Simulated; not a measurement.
# Br12Pb3Cs4, PBEsol: a self-consistent calculation at fixed positions

Program: an electronic-structure code (development build), plane waves with its own PAW datasets. The cell is a crystal's, with a point defect. It was generated, and needn't be a real material.

## Input

Lengths are in Å, energies in eV and positions fractional. Keys for the starting density, mixing and convergence are left out.

```yaml
crystal:
  lattice:
    - [6.023822, -0.005919, -5.99124]
    - [-0.054391, 11.965852, -0.042554]
    - [6.027737, -0.048473, 5.995156]
  atoms:
    - { symbol: Br, position: [0.239873, 0.224463, 0.775949] }
    - { symbol: Br, position: [0.248073, 0.749767, 0.722838] }
    - { symbol: Br, position: [0.751403, 0.244423, 0.270793] }
    - { symbol: Br, position: [0.740585, 0.729191, 0.250879] }
    - { symbol: Br, position: [0.986581, 0.998117, 0.477457] }
    - { symbol: Br, position: [0.975212, 0.482665, 0.519514] }
    - { symbol: Br, position: [0.485499, 0.000694, 0.971221] }
    - { symbol: Br, position: [0.464782, 0.475355, 0.970445] }
    - { symbol: Br, position: [0.213832, 0.247564, 0.277031] }
    - { symbol: Br, position: [0.261388, 0.747987, 0.247801] }
    - { symbol: Br, position: [0.74064, 0.243635, 0.776989] }
    - { symbol: Br, position: [0.783027, 0.764457, 0.794832] }
    - { symbol: Pb, position: [0.985331, 0.800166, 0.496114] }
    - { symbol: Pb, position: [0.46173, 0.231923, 0.963467] }
    - { symbol: Pb, position: [0.522984, 0.752039, 0.974801] }
    - { symbol: Cs, position: [0.035383, 0.976027, 0.02509] }
    - { symbol: Cs, position: [0.98799, 0.515433, 0.013157] }
    - { symbol: Cs, position: [0.497668, 0.004599, 0.507907] }
    - { symbol: Cs, position: [0.497243, 0.492383, 0.496048] }
kpoints:
  mp_grid: { grid: [2, 2, 2], shift: [0.5, 0.0, 0.0] }
magnetization:
  spin_polarized: false
scf:
  occupations: { method: fermi_dirac }
  lower_state_search: "off"
hamiltonian:
  pseudopotentials: { kind: paw }
  xc: pbesol
total_charge: -1
basis:
  ecutwfc: 420
```

## Result

- Free energy: -90462.8681 eV per cell, -4761.2036 eV per atom (its zero depends on the PAW datasets)
- Energy extrapolated to zero smearing: -90462.7541 eV per cell
- Valence electrons: 163
- k-points at the start of the run: 4
- Spin: not polarised

Electrons near each atom are the smooth valence density's integral over a sphere (radii in Å: Br 1.40, Pb 1.40, Cs 1.40). The spheres may overlap, only waves up to 11 Å⁻¹ are summed, and the values aren't ionic charges.

| Atom | Electrons |
|---|---|
| Br 1 | 6.13 |
| Br 2 | 6.03 |
| Br 3 | 5.95 |
| Br 4 | 6.04 |
| Br 5 | 6.20 |
| Br 6 | 5.96 |
| Br 7 | 6.09 |
| Br 8 | 6.04 |
| Br 9 | 5.96 |
| Br 10 | 6.03 |
| Br 11 | 6.01 |
| Br 12 | 6.10 |
| Pb 13 | 12.01 |
| Pb 14 | 11.98 |
| Pb 15 | 11.84 |
| Cs 16 | 6.67 |
| Cs 17 | 6.67 |
| Cs 18 | 6.67 |
| Cs 19 | 6.67 |

Long-wave Fourier components of the smooth valence density, as its integral over the cell times exp(-iG·r), in electrons:

| h k l | d, Å | Re | Im |
|---|---|---|---|
| 0 1 0 | 11.965 | 6.94 | 12.1 |
| 0 0 1 | 8.501 | 12.8 | 4.53 |
| 1 0 0 | 8.496 | -10.1 | -1.80 |
| 0 1 -1 | 6.968 | -3.45 | -9.69 |
| 1 -1 0 | 6.932 | 6.88 | -15.2 |
| 1 1 0 | 6.923 | -2.90 | 10.3 |
| 0 1 1 | 6.893 | -0.13 | -7.88 |
| 1 0 1 | 6.026 | -29.4 | -11.1 |
| 1 0 -1 | 5.993 | -31.1 | 4.51 |
| 0 2 0 | 5.983 | -29.3 | 4.97 |
| 1 -1 1 | 5.401 | 3.25 | 4.76 |
| 1 1 -1 | 5.374 | -6.32 | -5.95 |
| 1 1 1 | 5.362 | -14.1 | -12.5 |
| 1 -1 -1 | 5.343 | -2.58 | 8.67 |

This state isn't known to be the ground state.
